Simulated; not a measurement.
# NiAs2S6K2, PBEsol: a self-consistent calculation at fixed positions

Program: an electronic-structure code (development build), plane waves with its own PAW datasets. The cell is a known structure type with other elements put in, at an estimated volume. It was generated, and needn't be a real material.

## Input

Lengths are in Å, energies in eV and positions fractional. Keys for the starting density, mixing and convergence are left out.

```yaml
crystal:
  lattice:
    - [3.27176601, 5.66686307, 0.0]
    - [-3.27176601, 5.66686307, 0.0]
    - [0.0, 0.0, 7.01795593]
  atoms:
    - { symbol: Ni, position: [0.0, 0.0, 0.0] }
    - { symbol: As, position: [0.3333, 0.3334, 0.0665] }
    - { symbol: As, position: [0.6667, 0.6666, 0.9335] }
    - { symbol: S, position: [0.1163, 0.2205, 0.2262] }
    - { symbol: S, position: [0.6632, 0.1163, 0.2262] }
    - { symbol: S, position: [0.2205, 0.6632, 0.2262] }
    - { symbol: S, position: [0.8837, 0.7795, 0.7738] }
    - { symbol: S, position: [0.3368, 0.8837, 0.7738] }
    - { symbol: S, position: [0.7795, 0.3368, 0.7738] }
    - { symbol: K, position: [0.3333, 0.3334, 0.6033] }
    - { symbol: K, position: [0.6667, 0.6666, 0.3967] }
kpoints:
  mp_grid: { grid: [3, 3, 3], shift: [0.0, 0.0, 0.0] }
magnetization:
  spin_polarized: false
scf:
  occupations: { method: fermi_dirac, width: 0.1484 }
  lower_state_search: "off"
hamiltonian:
  pseudopotentials: { kind: paw }
  xc: pbesol
basis:
  ecutwfc: 420
```

## Result

- Free energy: -23777.1382 eV per cell, -2161.5580 eV per atom (its zero depends on the PAW datasets)
- Energy extrapolated to zero smearing: -23776.9438 eV per cell
- Valence electrons: 102
- k-points at the start of the run: 14
- Spin: not polarised

Electrons near each atom are the smooth valence density's integral over a sphere (radii in Å: Ni 1.38, As 1.40, S 1.32, K 1.40). The spheres may overlap, only waves up to 11 Å⁻¹ are summed, and the values aren't ionic charges.

| Atom | Electrons |
|---|---|
| Ni 1 | 17.32 |
| As 2 | 14.35 |
| As 3 | 14.35 |
| S 4 | 5.27 |
| S 5 | 5.27 |
| S 6 | 5.28 |
| S 7 | 5.27 |
| S 8 | 5.27 |
| S 9 | 5.28 |
| K 10 | 7.84 |
| K 11 | 7.84 |

Long-wave Fourier components of the smooth valence density, as its integral over the cell times exp(-iG·r), in electrons:

| h k l | d, Å | Re | Im |
|---|---|---|---|
| 0 0 1 | 7.018 | 34.1 | 0.00 |
| 0 1 0 | 5.667 | -0.11 | 0.00 |
| 1 0 0 | 5.667 | -0.09 | 0.00 |
| 1 1 0 | 5.667 | -0.09 | 0.00 |
| 0 1 1 | 4.409 | 2.22 | 0.00 |
| 0 1 -1 | 4.409 | 18.1 | 0.00 |
| 1 0 1 | 4.409 | 2.23 | 0.00 |
| 1 0 -1 | 4.409 | 18.2 | 0.00 |
| 1 1 1 | 4.409 | 18.2 | 0.00 |
| 1 1 -1 | 4.409 | 2.23 | 0.00 |
| 0 0 2 | 3.509 | 13.3 | 0.00 |
| 1 -1 0 | 3.272 | 39.2 | 0.00 |
| 1 2 0 | 3.272 | 39.2 | 0.00 |
| 2 1 0 | 3.272 | 39.2 | 0.00 |

This state isn't known to be the ground state.
